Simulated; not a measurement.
# Sn2Mn2Pd4, PBE: a self-consistent calculation at fixed positions

Program: an electronic-structure code (development build), plane waves with its own PAW datasets. The cell is disordered. It was generated, and needn't be a real material.

## Input

Lengths are in Å, energies in eV and positions fractional. Keys for the starting density, mixing and convergence are left out.

```yaml
crystal:
  lattice:
    - [5.60386, 0.169883, -0.684576]
    - [-0.354912, 4.720166, -0.74279]
    - [0.746563, -0.405086, 5.517549]
  atoms:
    - { symbol: Sn, position: [0.783438, 0.892177, 0.196726] }
    - { symbol: Sn, position: [0.241123, 0.996776, 0.382952] }
    - { symbol: Mn, position: [0.532448, 0.572564, 0.446661] }
    - { symbol: Mn, position: [0.563754, 0.156341, 0.740087] }
    - { symbol: Pd, position: [0.131728, 0.442956, 0.191162] }
    - { symbol: Pd, position: [0.028319, 0.003249, 0.815808] }
    - { symbol: Pd, position: [0.941171, 0.450013, 0.629803] }
    - { symbol: Pd, position: [0.399494, 0.718113, 0.919859] }
kpoints:
  mp_grid: { grid: [3, 4, 4], shift: [0.0, 0.5, 0.0] }
magnetization:
  spin_polarized: false
scf:
  occupations: { method: fermi_dirac }
  lower_state_search: "off"
hamiltonian:
  pseudopotentials: { kind: paw }
  xc: pbe
basis:
  ecutwfc: 420
```

## Result

- Free energy: -47734.0711 eV per cell, -5966.7589 eV per atom (its zero depends on the PAW datasets)
- Energy extrapolated to zero smearing: -47733.8301 eV per cell
- Valence electrons: 130
- k-points at the start of the run: 24
- Spin: not polarised

Electrons near each atom are the smooth valence density's integral over a sphere (radii in Å: Sn 1.40, Mn 1.40, Pd 1.40). The spheres may overlap, only waves up to 11 Å⁻¹ are summed, and the values aren't ionic charges.

| Atom | Electrons |
|---|---|
| Sn 1 | 12.27 |
| Sn 2 | 12.45 |
| Mn 3 | 14.24 |
| Mn 4 | 14.14 |
| Pd 5 | 17.36 |
| Pd 6 | 17.38 |
| Pd 7 | 17.25 |
| Pd 8 | 17.32 |

Long-wave Fourier components of the smooth valence density, as its integral over the cell times exp(-iG·r), in electrons:

| h k l | d, Å | Re | Im |
|---|---|---|---|
| 1 0 0 | 5.646 | 5.91 | -10.4 |
| 0 0 1 | 5.427 | -3.20 | 8.93 |
| 0 1 0 | 4.656 | -1.29 | 6.53 |
| 0 1 -1 | 4.032 | 2.46 | 0.47 |
| 1 0 1 | 3.922 | -6.07 | -9.00 |
| 1 0 -1 | 3.903 | 10.5 | -5.63 |
| 1 -1 0 | 3.634 | -1.47 | 14.7 |
| 1 1 0 | 3.552 | 4.01 | -10.6 |
| 1 -1 1 | 3.319 | 13.8 | 4.79 |
| 1 1 -1 | 3.245 | -0.08 | -3.54 |
| 0 1 1 | 3.184 | 20.1 | 18.5 |
| 2 0 0 | 2.823 | 22.4 | -5.65 |
| 1 -1 -1 | 2.789 | -12.8 | 30.9 |
| 1 1 1 | 2.758 | 9.60 | 27.0 |

This state isn't known to be the ground state.
